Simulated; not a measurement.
# TaCuN2Sb, a composed functional: a self-consistent calculation at fixed positions

Program: an electronic-structure code (development build), plane waves with its own PAW datasets. The cell is a crystal's, with a point defect. It was generated, and needn't be a real material.

## Input

Lengths are in Å, energies in eV and positions fractional. Keys for the starting density, mixing and convergence are left out.

```yaml
crystal:
  lattice:
    - [3.676513, 0.019281, -0.014166]
    - [-1.821559, 3.249774, -0.042886]
    - [-0.037389, -2.279886, 6.818278]
  atoms:
    - { symbol: Ta, position: [0.489917, 0.975855, 0.499161] }
    - { symbol: Cu, position: [0.002688, 0.021247, 0.988847] }
    - { symbol: "N", position: [0.131608, 0.247485, 0.351329] }
    - { symbol: "N", position: [0.880028, 0.767844, 0.649418] }
    - { symbol: Sb, position: [0.434015, 0.681789, 0.790657] }
kpoints:
  mp_grid: { grid: [6, 6, 3], shift: [0.0, 0.5, 0.0] }
magnetization:
  spin_polarized: false
scf:
  occupations: { method: fermi_dirac }
  lower_state_search: "off"
hamiltonian:
  pseudopotentials: { kind: paw }
  xc: { exchange: rpw86, correlation: lda }
basis:
  ecutwfc: 420
```

## Result

- Free energy: -24152.4054 eV per cell, -4830.4811 eV per atom (its zero depends on the PAW datasets)
- Energy extrapolated to zero smearing: -24152.3593 eV per cell
- Valence electrons: 57
- k-points at the start of the run: 54
- Spin: not polarised

Electrons near each atom are the smooth valence density's integral over a sphere (radii in Å: Ta 1.40, Cu 1.40, N 1.02, Sb 1.40). The spheres may overlap, only waves up to 11 Å⁻¹ are summed, and the values aren't ionic charges.

| Atom | Electrons |
|---|---|
| Ta 1 | 10.98 |
| Cu 2 | 18.79 |
| N 3 | 4.68 |
| N 4 | 5.08 |
| Sb 5 | 13.99 |

Long-wave Fourier components of the smooth valence density, as its integral over the cell times exp(-iG·r), in electrons:

| h k l | d, Å | Re | Im |
|---|---|---|---|
| 0 0 1 | 6.782 | 4.58 | 13.9 |
| 0 0 2 | 3.391 | 11.7 | 7.01 |
| 0 1 -1 | 3.233 | 20.8 | 1.58 |
| 1 0 0 | 3.166 | 4.60 | -4.56 |
| 1 -1 0 | 3.145 | 13.5 | 11.6 |
| 1 0 -1 | 3.086 | 16.8 | 6.32 |
| 0 1 0 | 3.075 | 17.9 | 7.31 |
| 1 -1 1 | 3.050 | 12.9 | 4.61 |
| 0 1 -2 | 2.783 | 19.7 | -7.51 |
| 1 0 1 | 2.692 | 14.6 | -6.58 |
| 1 -1 -1 | 2.691 | 21.2 | 2.01 |
| 1 0 -2 | 2.550 | 7.37 | 3.95 |
| 1 -1 2 | 2.520 | -1.08 | -2.65 |
| 0 1 1 | 2.506 | -4.17 | -2.55 |

This state isn't known to be the ground state.
